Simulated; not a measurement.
# PrMn2V2, PBE: a self-consistent calculation at fixed positions

Program: an electronic-structure code (development build), plane waves with its own PAW datasets. The cell is a known structure type with other elements put in, at an estimated volume. It was generated, and needn't be a real material.

## Input

Lengths are in Å, energies in eV and positions fractional. Keys for the starting density, mixing and convergence are left out.

```yaml
crystal:
  lattice:
    - [0.0, 3.984195, 0.0]
    - [3.984195, 0.0, 0.0]
    - [1.992097, 1.992097, -5.229813]
  atoms:
    - { symbol: Pr, position: [0.0, 0.0, 0.0] }
    - { symbol: Mn, position: [0.75, 0.25, 0.5] }
    - { symbol: Mn, position: [0.25, 0.75, 0.5] }
    - { symbol: V, position: [0.3807, 0.3807, 0.2386] }
    - { symbol: V, position: [0.6193, 0.6193, 0.7614] }
kpoints:
  mp_grid: { grid: [5, 5, 4], shift: [0.5, 0.5, 0.0] }
magnetization:
  spin_polarized: false
scf:
  occupations: { method: gaussian, width: 0.1766 }
  lower_state_search: "off"
hamiltonian:
  pseudopotentials: { kind: paw }
  xc: pbe
basis:
  ecutwfc: 420
```

## Result

- Free energy: -20555.0729 eV per cell, -4111.0146 eV per atom (its zero depends on the PAW datasets)
- Energy extrapolated to zero smearing: -20554.9550 eV per cell
- Valence electrons: 69
- k-points at the start of the run: 33
- Spin: not polarised

Electrons near each atom are the smooth valence density's integral over a sphere (radii in Å: Pr 1.40, Mn 1.40, V 1.40). The spheres may overlap, only waves up to 11 Å⁻¹ are summed, and the values aren't ionic charges.

| Atom | Electrons |
|---|---|
| Pr 1 | 10.52 |
| Mn 2 | 14.78 |
| Mn 3 | 14.78 |
| V 4 | 12.52 |
| V 5 | 12.52 |

Long-wave Fourier components of the smooth valence density, as its integral over the cell times exp(-iG·r), in electrons:

| h k l | d, Å | Re | Im |
|---|---|---|---|
| 0 0 1 | 5.230 | -15.2 | 0.00 |
| 0 1 0 | 3.723 | -6.74 | 0.00 |
| 0 1 1 | 3.723 | -6.74 | 0.00 |
| 1 0 0 | 3.723 | -6.74 | 0.00 |
| 1 0 1 | 3.723 | -6.74 | 0.00 |
| 1 1 1 | 2.817 | 0.94 | 0.00 |
| 1 -1 0 | 2.817 | 0.94 | 0.00 |
| 0 1 2 | 2.624 | 13.9 | 0.00 |
| 0 1 -1 | 2.624 | 13.9 | 0.00 |
| 1 0 2 | 2.624 | 13.9 | 0.00 |
| 1 0 -1 | 2.624 | 13.9 | 0.00 |
| 0 0 2 | 2.615 | 8.59 | 0.00 |
| 1 1 0 | 2.480 | 23.1 | 0.00 |
| 1 -1 1 | 2.480 | 23.1 | 0.00 |

This state isn't known to be the ground state.
